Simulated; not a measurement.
# K2Ag2Bi2, PBE with spin-orbit coupling: a self-consistent calculation at fixed positions

Program: an electronic-structure code (development build), plane waves with its own PAW datasets. The cell is a known structure type with other elements put in, at an estimated volume. It was generated, and needn't be a real material.

## Input

Lengths are in Å, energies in eV and positions fractional. Keys for the starting density, mixing and convergence are left out.

```yaml
crystal:
  lattice:
    - [5.014873, 0.0, 0.0]
    - [-2.507437, 4.34301, 0.0]
    - [0.0, 0.0, 9.259094]
  atoms:
    - { symbol: K, position: [0.0, 0.0, 0.0] }
    - { symbol: K, position: [0.0, 0.0, 0.5] }
    - { symbol: Ag, position: [0.3333, 0.6667, 0.25] }
    - { symbol: Ag, position: [0.6666, 0.3333, 0.75] }
    - { symbol: Bi, position: [0.3333, 0.6667, 0.75] }
    - { symbol: Bi, position: [0.6666, 0.3333, 0.25] }
kpoints:
  mp_grid: { grid: [4, 4, 2], shift: [0.0, 0.0, 0.5] }
magnetization:
  noncollinear: true
  spin_orbit: true
scf:
  occupations: { method: cold, width: 0.0302 }
hamiltonian:
  pseudopotentials: { kind: paw_fr }
  xc: pbe
basis:
  ecutwfc: 420
```

## Result

- Free energy: -43139.1670 eV per cell, -7189.8612 eV per atom (its zero depends on the PAW datasets)
- Energy extrapolated to zero smearing: -43139.1658 eV per cell
- Valence electrons: 86
- k-points at the start of the run: 7
- Spin: spinor wavefunctions, with every site's spin moment under 0.01 μB

Electrons near each atom are the smooth valence density's integral over a sphere (radii in Å: K 1.40, Ag 1.40, Bi 1.40). The spheres may overlap, only waves up to 11 Å⁻¹ are summed, and the values aren't ionic charges.

| Atom | Electrons |
|---|---|
| K 1 | 7.83 |
| K 2 | 7.83 |
| Ag 3 | 17.99 |
| Ag 4 | 17.99 |
| Bi 5 | 12.91 |
| Bi 6 | 12.91 |

Long-wave Fourier components of the smooth valence density, as its integral over the cell times exp(-iG·r), in electrons:

| h k l | d, Å | Re | Im |
|---|---|---|---|
| 0 0 2 | 4.630 | -40.6 | 0.00 |
| 0 1 0 | 4.343 | -13.3 | 0.00 |
| 1 0 0 | 4.343 | -13.3 | -0.01 |
| 1 -1 0 | 4.343 | -13.3 | -0.01 |
| 0 1 1 | 3.932 | 8.16 | 0.00 |
| 0 1 -1 | 3.932 | -8.16 | 0.00 |
| 1 0 1 | 3.932 | -8.15 | 0.00 |
| 1 0 -1 | 3.932 | 8.15 | 0.00 |
| 1 -1 1 | 3.932 | 8.15 | 0.00 |
| 1 -1 -1 | 3.932 | -8.15 | 0.00 |
| 0 1 2 | 3.167 | 32.0 | 0.00 |
| 0 1 -2 | 3.167 | 32.0 | 0.00 |
| 1 0 2 | 3.167 | 32.0 | 0.01 |
| 1 0 -2 | 3.167 | 32.0 | 0.01 |

A later search on this cell and these settings reached a state 1.5 meV per atom lower, so the state above isn't the ground state.
